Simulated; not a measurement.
# YGa4Ti2, PBE: a self-consistent calculation at fixed positions

Program: an electronic-structure code (development build), plane waves with its own PAW datasets. The cell matches entry 1522456 of the Crystallography Open Database, at 1.049 times its volume per atom.

## Input

Lengths are in Å, energies in eV and positions fractional. Keys for the starting density, mixing and convergence are left out.

```yaml
crystal:
  lattice:
    - [-3.410101, 3.410101, 2.786203]
    - [3.410101, -3.410101, 2.786203]
    - [3.410101, 3.410101, -2.786203]
  atoms:
    - { symbol: "Y", position: [0.0, 0.0, 0.0] }
    - { symbol: Ga, position: [0.303, 0.303, 0.606] }
    - { symbol: Ga, position: [0.303, 0.697, 0.0] }
    - { symbol: Ga, position: [0.697, 0.697, 0.394] }
    - { symbol: Ga, position: [0.697, 0.303, 0.0] }
    - { symbol: Ti, position: [0.75, 0.25, 0.5] }
    - { symbol: Ti, position: [0.25, 0.75, 0.5] }
kpoints:
  mp_grid: { grid: [4, 4, 4], shift: [0.5, 0.5, 0.5] }
magnetization:
  spin_polarized: false
scf:
  occupations: { method: fermi_dirac }
  lower_state_search: "off"
hamiltonian:
  pseudopotentials: { kind: paw }
  xc: pbe
basis:
  ecutwfc: 420
```

## Result

- Free energy: -23983.9738 eV per cell, -3426.2820 eV per atom (its zero depends on the PAW datasets)
- Energy extrapolated to zero smearing: -23983.8759 eV per cell
- Valence electrons: 87
- k-points at the start of the run: 11
- Spin: not polarised

Electrons near each atom are the smooth valence density's integral over a sphere (radii in Å: Y 1.40, Ga 1.40, Ti 1.40). The spheres may overlap, only waves up to 11 Å⁻¹ are summed, and the values aren't ionic charges.

| Atom | Electrons |
|---|---|
| Y 1 | 8.81 |
| Ga 2 | 12.12 |
| Ga 3 | 12.12 |
| Ga 4 | 12.12 |
| Ga 5 | 12.12 |
| Ti 6 | 10.80 |
| Ti 7 | 10.80 |

Long-wave Fourier components of the smooth valence density, as its integral over the cell times exp(-iG·r), in electrons:

| h k l | d, Å | Re | Im |
|---|---|---|---|
| 0 0 1 | 4.823 | -6.75 | 0.00 |
| 1 -1 0 | 4.823 | -6.75 | 0.00 |
| 0 1 -1 | 4.315 | -6.59 | 0.00 |
| 1 0 0 | 4.315 | -6.59 | 0.00 |
| 1 0 -1 | 4.315 | -6.59 | 0.00 |
| 0 1 0 | 4.315 | -6.59 | 0.00 |
| 1 -1 1 | 3.410 | -8.56 | 0.00 |
| 1 -1 -1 | 3.410 | -8.56 | 0.00 |
| 1 1 -1 | 2.786 | 26.3 | 0.00 |
| 1 0 1 | 2.675 | 13.2 | 0.00 |
| 0 1 1 | 2.675 | 13.2 | 0.00 |
| 0 1 -2 | 2.675 | 13.2 | 0.00 |
| 1 0 -2 | 2.675 | 13.2 | 0.00 |
| 1 -2 1 | 2.675 | 13.2 | 0.00 |

This state isn't known to be the ground state.
